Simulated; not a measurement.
# Sr4Sn2S8, PBE: a self-consistent calculation at fixed positions

Program: an electronic-structure code (development build), plane waves with its own PAW datasets. The cell is strained, with displaced atoms. It was generated, and needn't be a real material.

## Input

Lengths are in Å, energies in eV and positions fractional. Keys for the starting density, mixing and convergence are left out.

```yaml
crystal:
  lattice:
    - [-9.821642, 0.08247, -0.234694]
    - [0.127808, -4.922732, 3.416698]
    - [0.042578, 5.03872, 3.581812]
  atoms:
    - { symbol: Sr, position: [0.98781, 0.190479, 0.222699] }
    - { symbol: Sr, position: [0.483255, 0.239083, 0.20753] }
    - { symbol: Sr, position: [0.741177, 0.501914, 0.874662] }
    - { symbol: Sr, position: [0.240219, 0.858736, 0.484912] }
    - { symbol: Sn, position: [0.761082, 0.928662, 0.460418] }
    - { symbol: Sn, position: [0.265376, 0.483911, 0.949805] }
    - { symbol: S, position: [0.93857, 0.107939, 0.635016] }
    - { symbol: S, position: [0.055009, 0.569617, 0.085546] }
    - { symbol: S, position: [0.559254, 0.066954, 0.634565] }
    - { symbol: S, position: [0.449598, 0.636121, 0.122081] }
    - { symbol: S, position: [0.762516, 0.527674, 0.354297] }
    - { symbol: S, position: [0.286644, 0.365121, 0.497195] }
    - { symbol: S, position: [0.76261, 0.960546, 0.115052] }
    - { symbol: S, position: [0.27364, 0.092676, 0.934865] }
kpoints:
  mp_grid: { grid: [2, 3, 3], shift: [0.0, 0.0, 0.5] }
magnetization:
  spin_polarized: false
scf:
  occupations: { method: fermi_dirac }
  lower_state_search: "off"
hamiltonian:
  pseudopotentials: { kind: paw }
  xc: pbe
basis:
  ecutwfc: 420
```

## Result

- Free energy: -33455.6094 eV per cell, -2389.6864 eV per atom (its zero depends on the PAW datasets)
- Energy extrapolated to zero smearing: -33455.6094 eV per cell
- Valence electrons: 116
- k-points at the start of the run: 10
- Spin: not polarised

Electrons near each atom are the smooth valence density's integral over a sphere (radii in Å: Sr 1.40, Sn 1.40, S 1.32). The spheres may overlap, only waves up to 11 Å⁻¹ are summed, and the values aren't ionic charges.

| Atom | Electrons |
|---|---|
| Sr 1 | 8.19 |
| Sr 2 | 8.24 |
| Sr 3 | 8.07 |
| Sr 4 | 8.08 |
| Sn 5 | 13.06 |
| Sn 6 | 12.79 |
| S 7 | 5.65 |
| S 8 | 5.48 |
| S 9 | 5.39 |
| S 10 | 5.66 |
| S 11 | 5.50 |
| S 12 | 5.37 |
| S 13 | 5.70 |
| S 14 | 5.57 |

Long-wave Fourier components of the smooth valence density, as its integral over the cell times exp(-iG·r), in electrons:

| h k l | d, Å | Re | Im |
|---|---|---|---|
| 1 0 0 | 9.812 | -1.63 | 0.46 |
| 0 0 1 | 5.814 | 2.37 | -13.5 |
| 0 1 0 | 5.632 | 0.91 | -8.62 |
| 1 0 -1 | 5.068 | -6.36 | -11.8 |
| 1 -1 0 | 4.992 | 8.02 | 13.6 |
| 0 1 -1 | 4.978 | -24.9 | -3.28 |
| 1 0 1 | 4.937 | 2.27 | -13.8 |
| 2 0 0 | 4.906 | -25.3 | 9.25 |
| 1 1 0 | 4.783 | -1.98 | 13.8 |
| 1 -1 1 | 4.472 | 4.18 | -3.04 |
| 1 1 -1 | 4.407 | -5.47 | 0.52 |
| 2 0 -1 | 3.806 | 2.07 | 11.1 |
| 2 -1 0 | 3.793 | 1.04 | 15.6 |
| 2 0 1 | 3.695 | 7.78 | -10.6 |

This state isn't known to be the ground state.
